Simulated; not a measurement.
# Li2CaF8Hf, PBE: a self-consistent calculation at fixed positions

Program: an electronic-structure code (development build), plane waves with its own PAW datasets. The cell is disordered. It was generated, and needn't be a real material.

## Input

Lengths are in Å, energies in eV and positions fractional. Keys for the starting density, mixing and convergence are left out.

```yaml
crystal:
  lattice:
    - [4.937149, 1.162109, -0.355705]
    - [-0.977985, 5.535637, -0.609074]
    - [-1.034513, 0.311983, 5.314221]
  atoms:
    - { symbol: Li, position: [0.982155, 0.633472, 0.444989] }
    - { symbol: Ca, position: [0.453913, 0.728968, 0.048484] }
    - { symbol: F, position: [0.087738, 0.945231, 0.709846] }
    - { symbol: F, position: [0.393189, 0.480311, 0.448568] }
    - { symbol: F, position: [0.166362, 0.414122, 0.164982] }
    - { symbol: F, position: [0.945222, 0.746549, 0.018682] }
    - { symbol: F, position: [0.717005, 0.328012, 0.302696] }
    - { symbol: F, position: [0.76396, 0.845047, 0.7224] }
    - { symbol: F, position: [0.381466, 0.902711, 0.603474] }
    - { symbol: F, position: [0.287161, 0.235374, 0.624364] }
    - { symbol: Hf, position: [0.788635, 0.301727, 0.784842] }
    - { symbol: Li, position: [0.075316, 0.057231, 0.273855] }
kpoints:
  mp_grid: { grid: [4, 3, 4], shift: [0.0, 0.5, 0.5] }
magnetization:
  spin_polarized: false
scf:
  occupations: { method: fermi_dirac }
  lower_state_search: "off"
hamiltonian:
  pseudopotentials: { kind: paw }
  xc: pbe
basis:
  ecutwfc: 420
```

## Result

- Free energy: -24407.4956 eV per cell, -2033.9580 eV per atom (its zero depends on the PAW datasets)
- Energy extrapolated to zero smearing: -24407.3909 eV per cell
- Valence electrons: 98
- k-points at the start of the run: 24
- Spin: not polarised

Electrons near each atom are the smooth valence density's integral over a sphere (radii in Å: Li 1.40, Ca 1.40, F 0.96, Hf 1.40). The spheres may overlap, only waves up to 11 Å⁻¹ are summed, and the values aren't ionic charges.

| Atom | Electrons |
|---|---|
| Li 1 | 2.63 |
| Ca 2 | 8.29 |
| F 3 | 6.69 |
| F 4 | 6.70 |
| F 5 | 6.68 |
| F 6 | 6.72 |
| F 7 | 6.63 |
| F 8 | 6.68 |
| F 9 | 6.66 |
| F 10 | 6.67 |
| Hf 11 | 23.36 |
| Li 12 | 2.66 |

Long-wave Fourier components of the smooth valence density, as its integral over the cell times exp(-iG·r), in electrons:

| h k l | d, Å | Re | Im |
|---|---|---|---|
| 0 1 0 | 5.643 | -7.31 | -11.0 |
| 0 0 1 | 5.264 | -1.57 | 22.7 |
| 1 0 0 | 4.926 | 4.96 | 9.19 |
| 1 0 -1 | 4.125 | 24.9 | 5.46 |
| 0 1 -1 | 3.851 | -11.5 | -6.27 |
| 0 1 1 | 3.847 | 4.24 | 22.1 |
| 1 1 0 | 3.829 | 15.6 | -7.98 |
| 1 -1 0 | 3.603 | -8.04 | -1.88 |
| 1 1 -1 | 3.416 | -9.36 | -9.30 |
| 1 -1 -1 | 3.250 | -13.9 | 12.8 |
| 1 0 1 | 3.230 | -6.65 | 14.4 |
| 1 1 1 | 2.853 | 10.1 | 6.10 |
| 0 2 0 | 2.821 | -19.3 | 28.0 |
| 1 -1 1 | 2.757 | 0.84 | -2.32 |

This state isn't known to be the ground state.
